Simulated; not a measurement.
# Li2GeTeO6, r2SCAN: a self-consistent calculation at fixed positions

Program: an electronic-structure code (development build), plane waves with its own PAW datasets. The cell is strained, with displaced atoms. It was generated, and needn't be a real material.

## Input

Lengths are in Å, energies in eV and positions fractional. Keys for the starting density, mixing and convergence are left out.

```yaml
crystal:
  lattice:
    - [2.558451, 4.422173, 0.003482]
    - [-2.556367, 4.420969, 0.001426]
    - [0.001272, -2.945003, 4.884212]
  atoms:
    - { symbol: Li, position: [0.328832, 0.258294, 0.877433] }
    - { symbol: Li, position: [0.039442, 0.021155, 0.129687] }
    - { symbol: Ge, position: [0.5207, 0.518095, 0.56094] }
    - { symbol: Te, position: [0.800038, 0.791653, 0.450933] }
    - { symbol: O, position: [0.874886, 0.611939, 0.726644] }
    - { symbol: O, position: [0.195974, 0.917822, 0.723484] }
    - { symbol: O, position: [0.627122, 0.231087, 0.776007] }
    - { symbol: O, position: [0.072144, 0.478542, 0.261112] }
    - { symbol: O, position: [0.719852, 0.101226, 0.283844] }
    - { symbol: O, position: [0.48042, 0.728961, 0.306706] }
kpoints:
  mp_grid: { grid: [4, 4, 4], shift: [0.5, 0.5, 0.5] }
magnetization:
  spin_polarized: false
scf:
  occupations: { method: gaussian, width: 0.2812 }
  lower_state_search: "off"
hamiltonian:
  pseudopotentials: { kind: paw }
  xc: r2scan
basis:
  ecutwfc: 500
```

## Result

- Free energy: -15117.2445 eV per cell, -1511.7245 eV per atom (its zero depends on the PAW datasets)
- Energy extrapolated to zero smearing: -15117.2445 eV per cell
- Valence electrons: 72
- k-points at the start of the run: 32
- Spin: not polarised

Electrons near each atom are the smooth valence density's integral over a sphere (radii in Å: Li 1.40, Ge 1.40, Te 1.40, O 0.95). The spheres may overlap, only waves up to 11 Å⁻¹ are summed, and the values aren't ionic charges.

| Atom | Electrons |
|---|---|
| Li 1 | 3.61 |
| Li 2 | 2.95 |
| Ge 3 | 13.47 |
| Te 4 | 16.02 |
| O 5 | 5.80 |
| O 6 | 5.67 |
| O 7 | 5.65 |
| O 8 | 5.81 |
| O 9 | 5.73 |
| O 10 | 6.13 |

Long-wave Fourier components of the smooth valence density, as its integral over the cell times exp(-iG·r), in electrons:

| h k l | d, Å | Re | Im |
|---|---|---|---|
| 0 0 1 | 4.886 | -23.4 | 0.92 |
| 1 0 0 | 4.241 | -5.97 | 14.6 |
| 0 1 0 | 4.237 | -6.35 | 11.9 |
| 1 1 -1 | 4.232 | -3.50 | -8.93 |
| 0 1 -1 | 3.789 | 3.71 | -11.9 |
| 1 0 -1 | 3.788 | 4.26 | -8.16 |
| 1 1 0 | 3.788 | 2.00 | 5.06 |
| 1 0 1 | 2.825 | 9.22 | -13.9 |
| 0 1 1 | 2.822 | 10.7 | -15.9 |
| 1 1 -2 | 2.820 | 7.37 | 12.0 |
| 1 -1 0 | 2.557 | 9.32 | -2.86 |
| 2 1 -1 | 2.554 | 6.38 | 2.01 |
| 1 2 -1 | 2.553 | 8.49 | 4.09 |
| 1 1 1 | 2.445 | 0.43 | 4.98 |

This state isn't known to be the ground state.
